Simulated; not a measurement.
# NbNi3, PBE: a self-consistent calculation at fixed positions

Program: an electronic-structure code (development build), plane waves with its own PAW datasets. The cell is strained, with displaced atoms. It was generated, and needn't be a real material.

## Input

Lengths are in Å, energies in eV and positions fractional. Keys for the starting density, mixing and convergence are left out.

```yaml
crystal:
  lattice:
    - [-0.085577, 3.738381, 0.033958]
    - [3.811188, -0.085577, -0.084893]
    - [1.949692, 1.791646, -3.757906]
  atoms:
    - { symbol: Nb, position: [0.996647, 0.004062, 0.016359] }
    - { symbol: Ni, position: [0.514179, 0.53031, 0.971584] }
    - { symbol: Ni, position: [0.719907, 0.222491, 0.512075] }
    - { symbol: Ni, position: [0.256024, 0.737088, 0.500586] }
kpoints:
  mp_grid: { grid: [5, 5, 5], shift: [0.0, 0.5, 0.5] }
magnetization:
  spin_polarized: false
scf:
  occupations: { method: gaussian, width: 0.1297 }
  lower_state_search: "off"
hamiltonian:
  pseudopotentials: { kind: paw }
  xc: pbe
basis:
  ecutwfc: 420
```

## Result

- Free energy: -22072.3044 eV per cell, -5518.0761 eV per atom (its zero depends on the PAW datasets)
- Energy extrapolated to zero smearing: -22072.2962 eV per cell
- Valence electrons: 67
- k-points at the start of the run: 63
- Spin: not polarised

Electrons near each atom are the smooth valence density's integral over a sphere (radii in Å: Nb 1.40, Ni 1.38). The spheres may overlap, only waves up to 11 Å⁻¹ are summed, and the values aren't ionic charges.

| Atom | Electrons |
|---|---|
| Nb 1 | 11.39 |
| Ni 2 | 17.80 |
| Ni 3 | 17.82 |
| Ni 4 | 17.83 |

Long-wave Fourier components of the smooth valence density, as the integral over the cell of the density times exp(-iG·r), in electrons:

| h k l | d, Å | Re | Im |
|---|---|---|---|
| 0 0 1 | 3.729 | -6.84 | 2.97 |
| 0 1 1 | 3.453 | -7.06 | -0.84 |
| 1 0 0 | 3.362 | -9.95 | 1.18 |
| 0 1 0 | 3.330 | -5.22 | 2.68 |
| 1 0 1 | 3.317 | -4.54 | -1.80 |
| 1 -1 0 | 2.727 | -6.93 | 2.93 |
| 1 1 1 | 2.608 | -6.54 | -5.96 |
| 1 -1 -1 | 2.250 | 38.6 | -0.47 |
| 1 1 2 | 2.156 | 37.1 | 2.69 |
| 1 -1 1 | 2.156 | 36.9 | 0.80 |
| 0 1 2 | 2.126 | -7.38 | -2.79 |
| 1 1 0 | 2.118 | 35.7 | 1.31 |
| 1 0 -1 | 2.086 | -3.26 | 3.72 |
| 1 0 2 | 2.054 | -7.35 | -3.53 |

This state isn't known to be the ground state. Spin polarisation was switched off, and a magnetic state may lie much lower.
